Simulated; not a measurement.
# FeCr, LDA: a self-consistent calculation at fixed positions

Program: an electronic-structure code (development build), plane waves with its own PAW datasets. The cell is a known structure type with other elements put in, at an estimated volume. It was generated, and needn't be a real material.

## Input

Lengths are in Å, energies in eV and positions fractional. Keys for the starting density, mixing and convergence are left out.

```yaml
crystal:
  lattice:
    - [2.84262911, 0.0, 0.0]
    - [0.0, 2.84262911, 0.0]
    - [0.0, 0.0, 2.84262911]
  atoms:
    - { symbol: Fe, position: [0.0, 0.0, 0.0], spin: 3.18, spin_axis: [0.69339, -0.38116, -0.61149] }
    - { symbol: Cr, position: [0.5, 0.5, 0.5], spin: 2.38, spin_axis: [-0.05048, -0.68489, 0.72689] }
kpoints:
  mp_grid: { grid: [6, 6, 6], shift: [0.0, 0.0, 0.0] }
magnetization:
  noncollinear: true
  spin_orbit: false
scf:
  occupations: { method: cold, width: 0.0349 }
hamiltonian:
  pseudopotentials: { kind: paw }
  xc: lda
basis:
  ecutwfc: 420
```

## Result

The moments were held by a constraint that the input above leaves out: spin_locking {"lock_directions": true}.

- Free energy: -7742.5602 eV per cell, -3871.2801 eV per atom (its zero depends on the PAW datasets)
- Energy extrapolated to zero smearing: -7742.5605 eV per cell
- Valence electrons: 30
- k-points at the start of the run: 20
- Spin: spinor wavefunctions
- Total spin moment of the cell: about (1.0, -0.6, -0.9) μB

Electrons near each atom are the smooth valence density's integral over a sphere (radii in Å: Fe 1.40, Cr 1.40). The spheres may overlap, only waves up to 11 Å⁻¹ are summed, and the values aren't ionic charges. The spin moments are the program's own, under a smooth weight round each atom that overlaps its neighbours', so an atom can show some of a neighbour's spin and they needn't add up to the total.

| Atom | Electrons | Spin moment (x, y, z), μB |
|---|---|---|
| Fe 1 | 16.16 | 0.98, -0.54, -0.86 |
| Cr 2 | 13.85 | 0.02, -0.01, -0.02 |

Long-wave Fourier components of the smooth valence density, as the integral over the cell of the density times exp(-iG·r), in electrons:

| h k l | d, Å | Re | Im |
|---|---|---|---|
| 0 0 1 | 2.843 | 2.05 | 0.00 |
| 0 1 0 | 2.843 | 2.05 | 0.00 |
| 1 0 0 | 2.843 | 2.05 | 0.00 |
| 0 1 1 | 2.010 | 14.9 | 0.00 |
| 0 1 -1 | 2.010 | 14.9 | 0.00 |
| 1 0 1 | 2.010 | 14.9 | 0.00 |
| 1 0 -1 | 2.010 | 14.9 | 0.00 |
| 1 1 0 | 2.010 | 14.9 | 0.00 |
| 1 -1 0 | 2.010 | 14.9 | 0.00 |
| 1 1 1 | 1.641 | 1.56 | 0.00 |
| 1 1 -1 | 1.641 | 1.56 | 0.00 |
| 1 -1 1 | 1.641 | 1.56 | 0.00 |
| 1 -1 -1 | 1.641 | 1.56 | 0.00 |
| 0 0 2 | 1.421 | 9.42 | 0.00 |
